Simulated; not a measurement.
# PbCs2Cl6, PBE: a self-consistent calculation at fixed positions

Program: an electronic-structure code (development build), plane waves with its own PAW datasets. The cell is a known structure type with other elements put in, at an estimated volume. It was generated, and needn't be a real material.

## Input

Lengths are in Å, energies in eV and positions fractional. Keys for the starting density, mixing and convergence are left out.

```yaml
crystal:
  lattice:
    - [0.0, 5.145165, 5.145165]
    - [5.145165, 0.0, 5.145165]
    - [5.145165, 5.145165, 0.0]
  atoms:
    - { symbol: Pb, position: [0.0, 0.0, 0.0] }
    - { symbol: Cs, position: [0.25, 0.25, 0.25] }
    - { symbol: Cs, position: [0.75, 0.75, 0.75] }
    - { symbol: Cl, position: [0.755, 0.245, 0.245] }
    - { symbol: Cl, position: [0.245, 0.755, 0.245] }
    - { symbol: Cl, position: [0.245, 0.755, 0.755] }
    - { symbol: Cl, position: [0.755, 0.245, 0.755] }
    - { symbol: Cl, position: [0.245, 0.245, 0.755] }
    - { symbol: Cl, position: [0.755, 0.755, 0.245] }
kpoints:
  mp_grid: { grid: [3, 3, 3], shift: [0.0, 0.0, 0.0] }
magnetization:
  spin_polarized: false
scf:
  occupations: { method: fermi_dirac }
  lower_state_search: "off"
hamiltonian:
  pseudopotentials: { kind: paw }
  xc: pbe
basis:
  ecutwfc: 420
```

## Result

- Free energy: -29736.8297 eV per cell, -3304.0922 eV per atom (its zero depends on the PAW datasets)
- Energy extrapolated to zero smearing: -29736.8295 eV per cell
- Valence electrons: 74
- k-points at the start of the run: 4
- Spin: not polarised

Electrons near each atom are the smooth valence density's integral over a sphere (radii in Å: Pb 1.40, Cs 1.40, Cl 1.28). The spheres may overlap, only waves up to 11 Å⁻¹ are summed, and the values aren't ionic charges.

| Atom | Electrons |
|---|---|
| Pb 1 | 12.02 |
| Cs 2 | 6.69 |
| Cs 3 | 6.69 |
| Cl 4 | 6.20 |
| Cl 5 | 6.20 |
| Cl 6 | 6.20 |
| Cl 7 | 6.20 |
| Cl 8 | 6.20 |
| Cl 9 | 6.20 |

Long-wave Fourier components of the smooth valence density, as its integral over the cell times exp(-iG·r), in electrons:

| h k l | d, Å | Re | Im |
|---|---|---|---|
| 0 0 1 | 5.941 | 12.5 | 0.00 |
| 0 1 0 | 5.941 | 12.5 | 0.00 |
| 1 0 0 | 5.941 | 12.5 | 0.00 |
| 1 1 1 | 5.941 | 12.5 | 0.00 |
| 0 1 1 | 5.145 | 10.1 | 0.00 |
| 1 0 1 | 5.145 | 10.1 | 0.00 |
| 1 1 0 | 5.145 | 10.1 | 0.00 |
| 0 1 -1 | 3.638 | 8.15 | 0.00 |
| 1 0 -1 | 3.638 | 8.15 | 0.00 |
| 1 1 2 | 3.638 | 8.15 | 0.00 |
| 1 2 1 | 3.638 | 8.15 | 0.00 |
| 1 -1 0 | 3.638 | 8.15 | 0.00 |
| 2 1 1 | 3.638 | 8.15 | 0.00 |
| 0 1 2 | 3.103 | 7.40 | 0.00 |

This state isn't known to be the ground state.
